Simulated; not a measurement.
# As8Pa4, r2SCAN: a self-consistent calculation at fixed positions

Program: an electronic-structure code (development build), plane waves with its own PAW datasets. The cell is disordered. It was generated, and needn't be a real material.

## Input

Lengths are in Å, energies in eV and positions fractional. Keys for the starting density, mixing and convergence are left out.

```yaml
crystal:
  lattice:
    - [6.031284, -0.215377, 0.689841]
    - [-0.44828, 6.933005, 0.080689]
    - [0.448763, -1.433321, 6.951803]
  atoms:
    - { symbol: As, position: [0.911992, 0.164794, 0.331177] }
    - { symbol: As, position: [0.296851, 0.796316, 0.044197] }
    - { symbol: As, position: [0.127127, 0.509931, 0.832852] }
    - { symbol: As, position: [0.651396, 0.575229, 0.669387] }
    - { symbol: As, position: [0.181525, 0.807278, 0.67962] }
    - { symbol: As, position: [0.037205, 0.501081, 0.483202] }
    - { symbol: As, position: [0.031244, 0.819266, 0.366] }
    - { symbol: As, position: [0.203402, 0.121757, 0.990127] }
    - { symbol: Pa, position: [0.459166, 0.465781, 0.185925] }
    - { symbol: Pa, position: [0.811443, 0.829122, 0.020345] }
    - { symbol: Pa, position: [0.761758, 0.196375, 0.767314] }
    - { symbol: Pa, position: [0.312828, 0.173736, 0.527381] }
kpoints:
  mp_grid: { grid: [3, 3, 3], shift: [0.5, 0.0, 0.0] }
magnetization:
  spin_polarized: false
scf:
  occupations: { method: fermi_dirac }
  lower_state_search: "off"
hamiltonian:
  pseudopotentials: { kind: paw }
  xc: r2scan
basis:
  ecutwfc: 500
```

## Result

- Free energy: -93544.5110 eV per cell, -7795.3759 eV per atom (its zero depends on the PAW datasets)
- Energy extrapolated to zero smearing: -93544.1647 eV per cell
- Valence electrons: 172
- k-points at the start of the run: 14
- Spin: not polarised

Electrons near each atom are the smooth valence density's integral over a sphere (radii in Å: As 1.40, Pa 1.40). The spheres may overlap, only waves up to 11 Å⁻¹ are summed, and the values aren't ionic charges.

| Atom | Electrons |
|---|---|
| As 1 | 14.22 |
| As 2 | 14.29 |
| As 3 | 14.28 |
| As 4 | 14.02 |
| As 5 | 14.31 |
| As 6 | 14.41 |
| As 7 | 14.24 |
| As 8 | 14.14 |
| Pa 9 | 9.66 |
| Pa 10 | 9.74 |
| Pa 11 | 9.67 |
| Pa 12 | 9.70 |

Long-wave Fourier components of the smooth valence density, as its integral over the cell times exp(-iG·r), in electrons:

| h k l | d, Å | Re | Im |
|---|---|---|---|
| 0 0 1 | 6.881 | -2.96 | 11.0 |
| 0 1 0 | 6.802 | -5.15 | 12.1 |
| 1 0 0 | 5.962 | 35.8 | -27.8 |
| 0 1 -1 | 5.341 | 17.9 | 22.0 |
| 1 0 1 | 4.928 | -14.5 | -16.8 |
| 1 -1 0 | 4.636 | -3.68 | -10.9 |
| 0 1 1 | 4.453 | 7.48 | -9.51 |
| 1 -1 1 | 4.390 | 14.4 | -6.21 |
| 1 1 0 | 4.345 | 18.4 | -1.77 |
| 1 0 -1 | 4.176 | -18.8 | -6.08 |
| 1 1 1 | 3.683 | 6.25 | -16.0 |
| 1 1 -1 | 3.664 | -3.76 | 3.66 |
| 1 -1 -1 | 3.462 | 0.06 | 22.0 |
| 0 0 2 | 3.440 | 7.18 | 3.32 |

This state isn't known to be the ground state.
